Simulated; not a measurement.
# Al2Sb2Ba3, a composed functional: a self-consistent calculation at fixed positions

Program: an electronic-structure code (development build), plane waves with its own PAW datasets. The cell is a known structure type with other elements put in, then strained and with its atoms displaced. It was generated, and needn't be a real material.

## Input

Lengths are in Å, energies in eV and positions fractional. Keys for the starting density, mixing and convergence are left out.

```yaml
crystal:
  lattice:
    - [-0.057126, 0.094488, 5.301545]
    - [4.642946, -0.007885, -0.050179]
    - [2.332328, 10.477771, -2.489469]
  atoms:
    - { symbol: Al, position: [0.388721, 0.007516, 0.871514] }
    - { symbol: Al, position: [0.57786, 0.940481, 0.136782] }
    - { symbol: Sb, position: [0.315997, 0.628074, 0.730539] }
    - { symbol: Sb, position: [0.582219, 0.345204, 0.281646] }
    - { symbol: Ba, position: [0.022965, 0.517116, 0.972802] }
    - { symbol: Ba, position: [0.227208, 0.746561, 0.38171] }
    - { symbol: Ba, position: [0.812586, 0.147084, 0.612156] }
kpoints:
  mp_grid: { grid: [4, 4, 2], shift: [0.0, 0.5, 0.5] }
magnetization:
  spin_polarized: false
scf:
  occupations: { method: fermi_dirac, width: 0.1177 }
  lower_state_search: "off"
hamiltonian:
  pseudopotentials: { kind: paw }
  xc: { exchange: r2scan, correlation: pbesol }
basis:
  ecutwfc: 500
```

## Result

- Free energy: -32029.9653 eV per cell, -4575.7093 eV per atom (its zero depends on the PAW datasets)
- Energy extrapolated to zero smearing: -32029.8674 eV per cell
- Valence electrons: 66
- k-points at the start of the run: 16
- Spin: not polarised

Electrons near each atom are the smooth valence density's integral over a sphere (radii in Å: Al 1.40, Sb 1.40, Ba 1.40). The spheres may overlap, only waves up to 11 Å⁻¹ are summed, and the values aren't ionic charges.

| Atom | Electrons |
|---|---|
| Al 1 | 1.98 |
| Al 2 | 1.85 |
| Sb 3 | 13.23 |
| Sb 4 | 13.20 |
| Ba 5 | 7.37 |
| Ba 6 | 7.39 |
| Ba 7 | 7.37 |

Long-wave Fourier components of the smooth valence density, as its integral over the cell times exp(-iG·r), in electrons:

| h k l | d, Å | Re | Im |
|---|---|---|---|
| 0 0 1 | 10.524 | -5.52 | 1.35 |
| 0 0 2 | 5.262 | -16.0 | 4.16 |
| 1 0 0 | 5.181 | -8.50 | -6.94 |
| 1 0 -1 | 5.095 | -5.73 | -8.68 |
| 0 1 0 | 4.536 | -14.1 | 1.08 |
| 0 1 1 | 4.530 | -14.4 | 0.90 |
| 1 0 1 | 4.302 | 14.5 | 6.41 |
| 1 0 -2 | 4.158 | 11.7 | 6.47 |
| 0 1 -1 | 3.876 | 7.01 | 1.20 |
| 0 1 2 | 3.866 | 5.49 | -4.22 |
| 1 -1 -1 | 3.529 | 21.3 | 2.51 |
| 0 0 3 | 3.508 | 16.9 | 1.46 |
| 1 1 0 | 3.455 | 21.2 | 10.2 |
| 1 -1 0 | 3.372 | -14.3 | 2.52 |

This state isn't known to be the ground state.
